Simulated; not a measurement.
# CeNi5, r2SCAN: a self-consistent calculation at fixed positions

Program: an electronic-structure code (development build), plane waves with its own PAW datasets. The cell is strained, with displaced atoms. It was generated, and needn't be a real material.

## Input

Lengths are in Å, energies in eV and positions fractional. Keys for the starting density, mixing and convergence are left out.

```yaml
crystal:
  lattice:
    - [4.743287, -0.0009, -0.000757]
    - [-2.372423, 4.107019, 0.000401]
    - [-0.00062, 2.1e-05, 3.881661]
  atoms:
    - { symbol: Ce, position: [0.007049, 0.011675, 0.989863] }
    - { symbol: Ni, position: [0.322463, 0.680909, 0.999133] }
    - { symbol: Ni, position: [0.667538, 0.342299, 0.021546] }
    - { symbol: Ni, position: [0.506265, 0.000633, 0.510774] }
    - { symbol: Ni, position: [0.496591, 0.507751, 0.508219] }
    - { symbol: Ni, position: [0.026626, 0.517051, 0.500731] }
kpoints:
  mp_grid: { grid: [5, 5, 5], shift: [0.0, 0.0, 0.0] }
magnetization:
  spin_polarized: false
scf:
  occupations: { method: fermi_dirac }
  lower_state_search: standard
hamiltonian:
  pseudopotentials: { kind: paw }
  xc: r2scan
basis:
  ecutwfc: 500
```

## Result

- Free energy: -35817.6323 eV per cell, -5969.6054 eV per atom (its zero depends on the PAW datasets)
- Energy extrapolated to zero smearing: -35817.5285 eV per cell
- Valence electrons: 102
- k-points at the start of the run: 63
- Spin: not polarised

Electrons near each atom are the smooth valence density's integral over a sphere (radii in Å: Ce 1.40, Ni 1.38). The spheres may overlap, only waves up to 11 Å⁻¹ are summed, and the values aren't ionic charges.

| Atom | Electrons |
|---|---|
| Ce 1 | 9.53 |
| Ni 2 | 18.20 |
| Ni 3 | 18.06 |
| Ni 4 | 18.09 |
| Ni 5 | 18.07 |
| Ni 6 | 18.15 |

Long-wave Fourier components of the smooth valence density, as its integral over the cell times exp(-iG·r), in electrons:

| h k l | d, Å | Re | Im |
|---|---|---|---|
| 1 -1 0 | 4.108 | -25.2 | 1.00 |
| 1 0 0 | 4.107 | -23.1 | -3.05 |
| 0 1 0 | 4.107 | -23.3 | 2.91 |
| 0 0 1 | 3.882 | -8.61 | 0.34 |
| 1 -1 -1 | 2.822 | 4.69 | -4.23 |
| 1 0 -1 | 2.821 | 3.46 | 1.70 |
| 1 -1 1 | 2.821 | 1.20 | -2.72 |
| 0 1 1 | 2.821 | 2.85 | 0.09 |
| 0 1 -1 | 2.821 | 6.02 | -2.63 |
| 1 0 1 | 2.821 | 6.71 | 0.89 |
| 2 -1 0 | 2.372 | 14.5 | 3.89 |
| 1 -2 0 | 2.372 | 14.1 | 3.98 |
| 1 1 0 | 2.371 | 14.9 | 2.13 |
| 2 -2 0 | 2.054 | 24.9 | -2.25 |

This state isn't known to be the ground state.
